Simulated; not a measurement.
# Ce2C4, r2SCAN: a self-consistent calculation at fixed positions

Program: an electronic-structure code (development build), plane waves with its own PAW datasets. The cell is disordered. It was generated, and needn't be a real material.

## Input

Lengths are in Å, energies in eV and positions fractional. Keys for the starting density, mixing and convergence are left out.

```yaml
crystal:
  lattice:
    - [5.553663, 0.074102, 0.297902]
    - [0.337896, 4.09846, 0.437757]
    - [0.499517, -0.075655, 4.375733]
  atoms:
    - { symbol: Ce, position: [0.716476, 0.119717, 0.374423] }
    - { symbol: Ce, position: [0.022603, 0.622956, 0.847711] }
    - { symbol: C, position: [0.249407, 0.440931, 0.316522] }
    - { symbol: C, position: [0.490143, 0.294608, 0.907154] }
    - { symbol: C, position: [0.439238, 0.718272, 0.013738] }
    - { symbol: C, position: [0.472702, 0.630326, 0.597282] }
kpoints:
  mp_grid: { grid: [4, 5, 4], shift: [0.0, 0.0, 0.0] }
magnetization:
  spin_polarized: false
scf:
  occupations: { method: fermi_dirac, width: 0.0191 }
  lower_state_search: standard
hamiltonian:
  pseudopotentials: { kind: paw }
  xc: r2scan
basis:
  ecutwfc: 500
```

## Result

- Free energy: -14176.7823 eV per cell, -2362.7971 eV per atom (its zero depends on the PAW datasets)
- Energy extrapolated to zero smearing: -14176.7770 eV per cell
- Valence electrons: 40
- k-points at the start of the run: 42
- Spin: not polarised

Electrons near each atom are the smooth valence density's integral over a sphere (radii in Å: Ce 1.40, C 1.06). The spheres may overlap, only waves up to 11 Å⁻¹ are summed, and the values aren't ionic charges.

| Atom | Electrons |
|---|---|
| Ce 1 | 9.38 |
| Ce 2 | 9.40 |
| C 3 | 3.38 |
| C 4 | 3.52 |
| C 5 | 3.48 |
| C 6 | 3.56 |

Long-wave Fourier components of the smooth valence density, as its integral over the cell times exp(-iG·r), in electrons:

| h k l | d, Å | Re | Im |
|---|---|---|---|
| 1 0 0 | 5.465 | -3.19 | 1.73 |
| 0 0 1 | 4.329 | 0.91 | 1.14 |
| 0 1 0 | 4.101 | -6.03 | 1.19 |
| 1 0 1 | 3.689 | 4.50 | -1.32 |
| 1 1 0 | 3.424 | 2.39 | 10.3 |
| 1 0 -1 | 3.159 | -0.66 | -5.62 |
| 1 -1 0 | 3.152 | -5.69 | 4.23 |
| 0 1 1 | 3.107 | -8.44 | -0.96 |
| 1 1 1 | 2.936 | -1.56 | -2.17 |
| 0 1 -1 | 2.862 | 2.01 | 6.85 |
| 2 0 0 | 2.732 | 3.38 | -0.65 |
| 1 -1 1 | 2.583 | 4.12 | -4.12 |
| 1 -1 -1 | 2.515 | -5.30 | -4.05 |
| 2 0 1 | 2.495 | 5.11 | 9.11 |

This state isn't known to be the ground state.
